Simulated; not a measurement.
# Tb2Cr2O8, PBE: a self-consistent calculation at fixed positions

Program: an electronic-structure code (development build), plane waves with its own PAW datasets. The cell is disordered. It was generated, and needn't be a real material.

## Input

Lengths are in Å, energies in eV and positions fractional. Keys for the starting density, mixing and convergence are left out.

```yaml
crystal:
  lattice:
    - [5.632482, 0.090505, -0.970788]
    - [1.132963, 5.975678, 1.303687]
    - [0.770583, -1.821842, 4.530323]
  atoms:
    - { symbol: Tb, position: [0.621393, 0.311434, 0.164683] }
    - { symbol: Tb, position: [0.953781, 0.67672, 0.959256] }
    - { symbol: Cr, position: [0.53107, 0.04544, 0.609073] }
    - { symbol: Cr, position: [0.098388, 0.118158, 0.860514] }
    - { symbol: O, position: [0.540128, 0.902551, 0.154657] }
    - { symbol: O, position: [0.418396, 0.672344, 0.98677] }
    - { symbol: O, position: [0.940543, 0.345559, 0.556709] }
    - { symbol: O, position: [0.45461, 0.709108, 0.637112] }
    - { symbol: O, position: [0.34262, 0.417053, 0.755106] }
    - { symbol: O, position: [0.64317, 0.457967, 0.687569] }
    - { symbol: O, position: [0.221579, 0.576164, 0.479696] }
    - { symbol: O, position: [0.232895, 0.915925, 0.260213] }
kpoints:
  mp_grid: { grid: [3, 3, 4], shift: [0.0, 0.5, 0.5] }
magnetization:
  spin_polarized: false
scf:
  occupations: { method: fermi_dirac }
  lower_state_search: "off"
hamiltonian:
  pseudopotentials: { kind: paw }
  xc: pbe
basis:
  ecutwfc: 420
```

## Result

- Free energy: -31147.2211 eV per cell, -2595.6018 eV per atom (its zero depends on the PAW datasets)
- Energy extrapolated to zero smearing: -31146.2563 eV per cell
- Valence electrons: 114
- k-points at the start of the run: 18
- Spin: not polarised

Electrons near each atom are the smooth valence density's integral over a sphere (radii in Å: Tb 1.40, Cr 1.40, O 0.95). The spheres may overlap, only waves up to 11 Å⁻¹ are summed, and the values aren't ionic charges.

| Atom | Electrons |
|---|---|
| Tb 1 | 16.78 |
| Tb 2 | 16.70 |
| Cr 3 | 12.87 |
| Cr 4 | 12.78 |
| O 5 | 5.42 |
| O 6 | 5.39 |
| O 7 | 5.40 |
| O 8 | 5.38 |
| O 9 | 5.42 |
| O 10 | 5.44 |
| O 11 | 5.32 |
| O 12 | 5.34 |

Long-wave Fourier components of the smooth valence density, as its integral over the cell times exp(-iG·r), in electrons:

| h k l | d, Å | Re | Im |
|---|---|---|---|
| 0 1 0 | 6.086 | -5.16 | -2.47 |
| 1 0 0 | 5.643 | -13.2 | -1.18 |
| 0 0 1 | 4.899 | 13.2 | 13.3 |
| 1 1 0 | 4.512 | 5.81 | -0.35 |
| 0 1 -1 | 4.093 | -1.99 | 10.3 |
| 1 -1 0 | 3.844 | -13.7 | -12.2 |
| 1 0 1 | 3.724 | 19.8 | 11.3 |
| 1 0 -1 | 3.674 | 5.86 | -3.06 |
| 0 1 1 | 3.588 | -2.10 | 5.08 |
| 1 1 -1 | 3.475 | -1.20 | 12.7 |
| 1 1 1 | 3.182 | 8.32 | -7.49 |
| 1 -1 1 | 3.172 | 2.88 | -3.00 |
| 0 2 0 | 3.043 | -2.49 | -6.75 |
| 1 -1 -1 | 2.895 | 22.6 | -27.8 |

This state isn't known to be the ground state.
